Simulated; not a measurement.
# Hf4CuP4, r2SCAN with spin-orbit coupling: a self-consistent calculation at fixed positions

Program: an electronic-structure code (development build), plane waves with its own PAW datasets. The cell is a known structure type with other elements put in, at an estimated volume. It was generated, and needn't be a real material.

## Input

Lengths are in Å, energies in eV and positions fractional. Keys for the starting density, mixing and convergence are left out.

```yaml
crystal:
  lattice:
    - [0.0, 3.792245, 0.0]
    - [4.902117, -1.896122, 0.0]
    - [-1.921719, 1.896122, -8.227881]
  atoms:
    - { symbol: Hf, position: [0.10824, 0.83548, 0.619] }
    - { symbol: Hf, position: [0.89176, 0.16452, 0.381] }
    - { symbol: Hf, position: [0.75394, 0.34985, 0.84197] }
    - { symbol: Hf, position: [0.24606, 0.65015, 0.15803] }
    - { symbol: Cu, position: [0.0, 0.0, 0.0] }
    - { symbol: P, position: [0.384, 0.3815, 0.6135] }
    - { symbol: P, position: [0.616, 0.6185, 0.3865] }
    - { symbol: P, position: [0.4622, 0.7747, 0.8503] }
    - { symbol: P, position: [0.5378, 0.2253, 0.1497] }
kpoints:
  mp_grid: { grid: [5, 4, 3], shift: [0.5, 0.0, 0.5] }
magnetization:
  noncollinear: true
  spin_orbit: true
scf:
  occupations: { method: gaussian, width: 0.0182 }
hamiltonian:
  pseudopotentials: { kind: paw_fr }
  xc: r2scan
basis:
  ecutwfc: 500
```

## Result

- Free energy: -72502.2582 eV per cell, -8055.8065 eV per atom (its zero depends on the PAW datasets)
- Energy extrapolated to zero smearing: -72502.2577 eV per cell
- Valence electrons: 143
- k-points at the start of the run: 31
- Spin: spinor wavefunctions, with every site's spin moment under 0.01 μB

Electrons near each atom are the smooth valence density's integral over a sphere (radii in Å: Hf 1.40, Cu 1.40, P 1.39). The spheres may overlap, only waves up to 11 Å⁻¹ are summed, and the values aren't ionic charges.

| Atom | Electrons |
|---|---|
| Hf 1 | 23.96 |
| Hf 2 | 23.96 |
| Hf 3 | 23.94 |
| Hf 4 | 23.94 |
| Cu 5 | 18.86 |
| P 6 | 4.90 |
| P 7 | 4.90 |
| P 8 | 4.86 |
| P 9 | 4.86 |

Long-wave Fourier components of the smooth valence density, as its integral over the cell times exp(-iG·r), in electrons:

| h k l | d, Å | Re | Im |
|---|---|---|---|
| 0 0 1 | 8.228 | 7.66 | 0.00 |
| 0 1 0 | 4.774 | 9.80 | 0.00 |
| 0 1 -1 | 4.609 | -10.7 | 0.00 |
| 0 0 2 | 4.114 | 1.93 | 0.00 |
| 0 1 1 | 3.773 | -6.32 | 0.00 |
| 0 1 -2 | 3.540 | -28.0 | 0.00 |
| 1 -1 1 | 3.507 | 38.0 | 0.00 |
| 1 0 0 | 3.507 | 38.0 | 0.00 |
| 1 0 1 | 3.389 | -18.0 | 0.00 |
| 1 -1 0 | 3.389 | -18.0 | 0.00 |
| 1 -1 2 | 3.085 | 7.19 | 0.00 |
| 1 0 -1 | 3.085 | 7.18 | 0.00 |
| 1 0 2 | 2.858 | -36.6 | 0.00 |
| 1 -1 -1 | 2.858 | -36.6 | 0.00 |

This state isn't known to be the ground state.
